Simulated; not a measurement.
# GaMo2, a composed functional: a self-consistent calculation at fixed positions

Program: an electronic-structure code (development build), plane waves with its own PAW datasets. The cell is a crystal's, with a point defect. It was generated, and needn't be a real material.

## Input

Lengths are in Å, energies in eV and positions fractional. Keys for the starting density, mixing and convergence are left out.

```yaml
crystal:
  lattice:
    - [-0.107346, 3.020079, 3.14879]
    - [2.955894, -0.096956, 3.1384]
    - [2.893949, 2.947744, -0.035011]
  atoms:
    - { symbol: Ga, position: [0.006169, 0.018098, 0.020406] }
    - { symbol: Mo, position: [0.231395, 0.295795, 0.208551] }
    - { symbol: Mo, position: [0.767787, 0.742697, 0.733909] }
kpoints:
  mp_grid: { grid: [5, 5, 5], shift: [0.5, 0.5, 0.5] }
magnetization:
  spin_polarized: false
scf:
  occupations: { method: gaussian, width: 0.0178 }
  lower_state_search: "off"
hamiltonian:
  pseudopotentials: { kind: paw }
  xc: { exchange: r2scan, correlation: pbesol }
basis:
  ecutwfc: 500
```

## Result

- Free energy: -13742.1864 eV per cell, -4580.7288 eV per atom (its zero depends on the PAW datasets)
- Energy extrapolated to zero smearing: -13742.1862 eV per cell
- Valence electrons: 41
- k-points at the start of the run: 63
- Spin: not polarised

Electrons near each atom are the smooth valence density's integral over a sphere (radii in Å: Ga 1.40, Mo 1.40). The spheres may overlap, only waves up to 11 Å⁻¹ are summed, and the values aren't ionic charges.

| Atom | Electrons |
|---|---|
| Ga 1 | 12.73 |
| Mo 2 | 12.49 |
| Mo 3 | 12.46 |

Long-wave Fourier components of the smooth valence density, as its integral over the cell times exp(-iG·r), in electrons:

| h k l | d, Å | Re | Im |
|---|---|---|---|
| 1 0 0 | 3.603 | 12.1 | -0.39 |
| 0 1 0 | 3.586 | 6.85 | -0.76 |
| 0 0 1 | 3.484 | 11.2 | -1.03 |
| 1 1 1 | 3.432 | 8.87 | -2.76 |
| 1 1 0 | 3.161 | -6.71 | 0.47 |
| 1 0 1 | 3.029 | -5.84 | -4.34 |
| 0 1 1 | 2.975 | -6.24 | -3.12 |
| 0 1 -1 | 2.196 | 16.8 | -2.82 |
| 1 -1 0 | 2.185 | 17.0 | 1.74 |
| 1 0 -1 | 2.183 | 17.2 | -1.11 |
| 2 1 1 | 2.178 | 16.9 | -1.68 |
| 1 2 1 | 2.150 | 16.4 | -3.39 |
| 1 1 2 | 2.065 | 15.3 | -0.65 |
| 2 1 0 | 1.902 | 5.88 | -1.18 |

This state isn't known to be the ground state.
